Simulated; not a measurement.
# Cl6Br2GeI3, a composed functional: a self-consistent calculation at fixed positions

Program: an electronic-structure code (development build), plane waves with its own PAW datasets. The cell is a known structure type with other elements put in, then strained and with its atoms displaced. It was generated, and needn't be a real material.

## Input

Lengths are in Å, energies in eV and positions fractional. Keys for the starting density, mixing and convergence are left out.

```yaml
crystal:
  lattice:
    - [7.205991, -0.038659, -0.159928]
    - [1.086152, 6.675872, -0.092648]
    - [0.782679, 0.042628, 7.663653]
  atoms:
    - { symbol: Cl, position: [0.720239, 0.689218, 0.443016] }
    - { symbol: Cl, position: [0.286608, 0.299044, 0.559516] }
    - { symbol: Cl, position: [0.846073, 0.226178, 0.499652] }
    - { symbol: Cl, position: [0.149835, 0.789219, 0.500447] }
    - { symbol: Br, position: [0.489804, 0.253605, 0.902786] }
    - { symbol: Br, position: [0.512808, 0.765778, 0.090494] }
    - { symbol: Ge, position: [0.0097, 0.497556, 0.506892] }
    - { symbol: I, position: [0.658107, 0.239421, 0.179047] }
    - { symbol: I, position: [0.333661, 0.77433, 0.833248] }
    - { symbol: I, position: [0.999864, 0.003449, 0.987783] }
    - { symbol: Cl, position: [0.094946, 0.476487, 0.206751] }
    - { symbol: Cl, position: [0.906347, 0.520933, 0.814053] }
kpoints:
  mp_grid: { grid: [3, 3, 3], shift: [0.0, 0.0, 0.5] }
magnetization:
  spin_polarized: false
scf:
  occupations: { method: fermi_dirac, width: 0.0102 }
  lower_state_search: "off"
hamiltonian:
  pseudopotentials: { kind: paw }
  xc:
    exchange: { pbe: { weight: 1.0, kappa: 0.543, mu: 0.2107 } }
    correlation: lyp
basis:
  ecutwfc: 420
```

## Result

- Free energy: -38770.6827 eV per cell, -3230.8902 eV per atom (its zero depends on the PAW datasets)
- Energy extrapolated to zero smearing: -38770.6803 eV per cell
- Valence electrons: 121
- k-points at the start of the run: 14
- Spin: not polarised

Electrons near each atom are the smooth valence density's integral over a sphere (radii in Å: Cl 1.28, Br 1.40, Ge 1.40, I 1.40). The spheres may overlap, only waves up to 11 Å⁻¹ are summed, and the values aren't ionic charges.

| Atom | Electrons |
|---|---|
| Cl 1 | 6.15 |
| Cl 2 | 6.17 |
| Cl 3 | 6.16 |
| Cl 4 | 6.14 |
| Br 5 | 5.98 |
| Br 6 | 6.00 |
| Ge 7 | 13.02 |
| I 8 | 14.90 |
| I 9 | 14.94 |
| I 10 | 14.92 |
| Cl 11 | 6.15 |
| Cl 12 | 6.13 |

Long-wave Fourier components of the smooth valence density, as its integral over the cell times exp(-iG·r), in electrons:

| h k l | d, Å | Re | Im |
|---|---|---|---|
| 0 0 1 | 7.679 | 6.56 | 1.19 |
| 1 0 0 | 7.098 | 15.2 | -0.93 |
| 0 1 0 | 6.682 | -7.79 | -1.07 |
| 1 0 1 | 5.431 | 4.71 | 1.96 |
| 1 1 0 | 5.293 | 13.3 | -0.57 |
| 0 1 -1 | 5.051 | 40.8 | -0.48 |
| 0 1 1 | 5.030 | 8.81 | 2.58 |
| 1 0 -1 | 5.018 | -32.9 | -1.86 |
| 1 -1 0 | 4.527 | -25.7 | -1.42 |
| 1 1 1 | 4.476 | 39.7 | -0.98 |
| 1 1 -1 | 4.249 | 16.9 | -1.62 |
| 1 -1 1 | 3.994 | 9.08 | 0.39 |
| 0 0 2 | 3.840 | 20.9 | 2.91 |
| 1 -1 -1 | 3.812 | 7.61 | -0.94 |

This state isn't known to be the ground state.
